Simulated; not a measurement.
# RuF3, r2SCAN: a self-consistent calculation at fixed positions

Program: an electronic-structure code (development build), plane waves with its own PAW datasets. The system is an isolated atom, molecule or cluster in a periodic box.

## Input

Lengths are in Å, energies in eV and positions fractional. Keys for the starting density, mixing and convergence are left out.

```yaml
crystal:
  lattice:
    - [9.787066, 0.0, 0.0]
    - [0.0, 10.662203, 0.0]
    - [0.0, 0.0, 8.803974]
  atoms:
    - { symbol: Ru, position: [0.458629007, 0.496314317, 0.486573709] }
    - { symbol: F, position: [0.639300853, 0.486255893, 0.59902351] }
    - { symbol: F, position: [0.369531805, 0.331093537, 0.40097649] }
    - { symbol: F, position: [0.360699147, 0.668906463, 0.457438797] }
kpoints:
  mp_grid: { grid: [1, 1, 1], shift: [0.0, 0.0, 0.0] }
magnetization:
  spin_polarized: false
scf:
  occupations: { method: fermi_dirac }
  lower_state_search: "off"
hamiltonian:
  pseudopotentials: { kind: paw }
  xc: r2scan
total_charge: 1
basis:
  ecutwfc: 500
```

## Result

- Free energy: -8304.2109 eV per cell, -2076.0527 eV per atom (its zero depends on the PAW datasets)
- Energy extrapolated to zero smearing: -8304.0978 eV per cell
- Valence electrons: 36
- k-points at the start of the run: 1
- Spin: not polarised

Electrons near each atom are the smooth valence density's integral over a sphere (radii in Å: Ru 1.40, F 0.96). The spheres may overlap, only waves up to 11 Å⁻¹ are summed, and the values aren't ionic charges.

| Atom | Electrons |
|---|---|
| Ru 1 | 14.21 |
| F 2 | 6.49 |
| F 3 | 6.46 |
| F 4 | 6.47 |

Long-wave Fourier components of the smooth valence density, as its integral over the cell times exp(-iG·r), in electrons:

| h k l | d, Å | Re | Im |
|---|---|---|---|
| 0 1 0 | 10.662 | -27.8 | -0.93 |
| 1 0 0 | 9.787 | -27.2 | -8.66 |
| 0 0 1 | 8.804 | -31.7 | -2.99 |
| 1 1 0 | 7.210 | 22.3 | 4.20 |
| 1 -1 0 | 7.210 | 21.2 | 2.36 |
| 0 1 1 | 6.789 | 23.1 | -0.07 |
| 0 1 -1 | 6.789 | 26.2 | -0.13 |
| 1 0 1 | 6.545 | 16.7 | 10.5 |
| 1 0 -1 | 6.545 | 31.6 | 5.78 |
| 1 1 1 | 5.578 | -14.2 | -2.60 |
| 1 1 -1 | 5.578 | -26.9 | -4.83 |
| 1 -1 1 | 5.578 | -14.3 | -5.21 |
| 1 -1 -1 | 5.578 | -22.5 | -1.34 |
| 0 2 0 | 5.331 | 12.2 | 1.70 |

This state isn't known to be the ground state.
